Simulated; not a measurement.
# Ba4O12Mn2W2, PBE +U: a self-consistent calculation at fixed positions

Program: an electronic-structure code (development build), plane waves with its own PAW datasets. The cell matches entry 1528638 of the Crystallography Open Database, at 1.010 times its volume per atom.

## Input

Lengths are in Å, energies in eV and positions fractional. Keys for the starting density, mixing and convergence are left out.

```yaml
crystal:
  lattice:
    - [0.0, 8.21887345, 8.21887345]
    - [4.10943673, 0.0, 4.10943673]
    - [4.10943673, 4.10943673, 0.0]
  atoms:
    - { symbol: Ba, position: [0.125, 0.25, 0.25] }
    - { symbol: Ba, position: [0.625, 0.25, 0.25] }
    - { symbol: Ba, position: [0.375, 0.75, 0.75] }
    - { symbol: Ba, position: [0.875, 0.75, 0.75] }
    - { symbol: O, position: [0.375, 0.25, 0.25] }
    - { symbol: O, position: [0.875, 0.25, 0.25] }
    - { symbol: O, position: [0.125, 0.75, 0.25] }
    - { symbol: O, position: [0.625, 0.75, 0.25] }
    - { symbol: O, position: [0.125, 0.75, 0.75] }
    - { symbol: O, position: [0.625, 0.75, 0.75] }
    - { symbol: O, position: [0.375, 0.25, 0.75] }
    - { symbol: O, position: [0.875, 0.25, 0.75] }
    - { symbol: O, position: [0.125, 0.25, 0.75] }
    - { symbol: O, position: [0.625, 0.25, 0.75] }
    - { symbol: O, position: [0.375, 0.75, 0.25] }
    - { symbol: O, position: [0.875, 0.75, 0.25] }
    - { symbol: Mn, position: [0.0, 0.0, 0.0] }
    - { symbol: Mn, position: [0.5, 0.0, 0.0] }
    - { symbol: W, position: [0.25, 0.5, 0.5] }
    - { symbol: W, position: [0.75, 0.5, 0.5] }
kpoints:
  mp_grid: { grid: [2, 4, 4], shift: [0.5, 0.0, 0.0] }
magnetization:
  spin_polarized: true
scf:
  occupations: { method: fermi_dirac }
hamiltonian:
  pseudopotentials: { kind: paw }
  xc: pbe
  hubbard:
    projectors: all-electron-ortho-atomic
    sites: [{ species: Mn, l: d, u_eff: 3.75 }]
basis:
  ecutwfc: 420
```

## Result

- Free energy: -59189.8783 eV per cell, -2959.4939 eV per atom (its zero depends on the PAW datasets)
- Energy extrapolated to zero smearing: -59189.8661 eV per cell
- Valence electrons: 170
- k-points at the start of the run: 16 (the crystal's symmetry wasn't imposed)
- Spin: collinear
- Total spin moment of the cell: about 0.0 μB

Electrons near each atom are the smooth valence density's integral over a sphere (radii in Å: Ba 1.40, O 0.95, Mn 1.40, W 1.40). The spheres may overlap, only waves up to 11 Å⁻¹ are summed, and the values aren't ionic charges. The spin moments are the program's own, from other spheres that don't overlap.

| Atom | Electrons | Spin moment, μB |
|---|---|---|
| Ba 1 | 7.39 | 0.00 |
| Ba 2 | 7.39 | 0.00 |
| Ba 3 | 7.39 | 0.00 |
| Ba 4 | 7.39 | 0.00 |
| O 5 | 5.67 | 0.01 |
| O 6 | 5.67 | -0.01 |
| O 7 | 5.67 | -0.01 |
| O 8 | 5.67 | 0.01 |
| O 9 | 5.67 | -0.01 |
| O 10 | 5.67 | 0.01 |
| O 11 | 5.67 | 0.01 |
| O 12 | 5.67 | -0.01 |
| O 13 | 5.67 | -0.01 |
| O 14 | 5.67 | 0.01 |
| O 15 | 5.67 | 0.01 |
| O 16 | 5.67 | -0.01 |
| Mn 17 | 14.68 | -4.00 |
| Mn 18 | 14.68 | 4.00 |
| W 19 | 12.56 | 0.00 |
| W 20 | 12.56 | 0.00 |

Long-wave Fourier components of the smooth valence density, as the integral over the cell of the density times exp(-iG·r), in electrons:

| h k l | d, Å | Re | Im |
|---|---|---|---|
| 0 0 1 | 4.745 | 4.66 | 0.00 |
| 0 1 0 | 4.745 | 4.66 | 0.00 |
| 2 1 1 | 4.745 | 4.66 | 0.00 |
| 2 0 0 | 4.745 | 4.65 | 0.00 |
| 0 1 1 | 4.109 | 41.9 | 0.00 |
| 2 0 1 | 4.109 | 41.9 | 0.00 |
| 2 1 0 | 4.109 | 41.9 | 0.00 |
| 0 1 -1 | 2.906 | 29.2 | 0.00 |
| 2 1 2 | 2.906 | 29.2 | 0.00 |
| 2 2 1 | 2.906 | 29.2 | 0.00 |
| 2 0 -1 | 2.906 | 29.2 | 0.00 |
| 2 -1 0 | 2.906 | 29.2 | 0.00 |
| 4 1 1 | 2.906 | 29.2 | 0.00 |
| 2 2 2 | 2.478 | 7.13 | 0.00 |

This state isn't known to be the ground state.
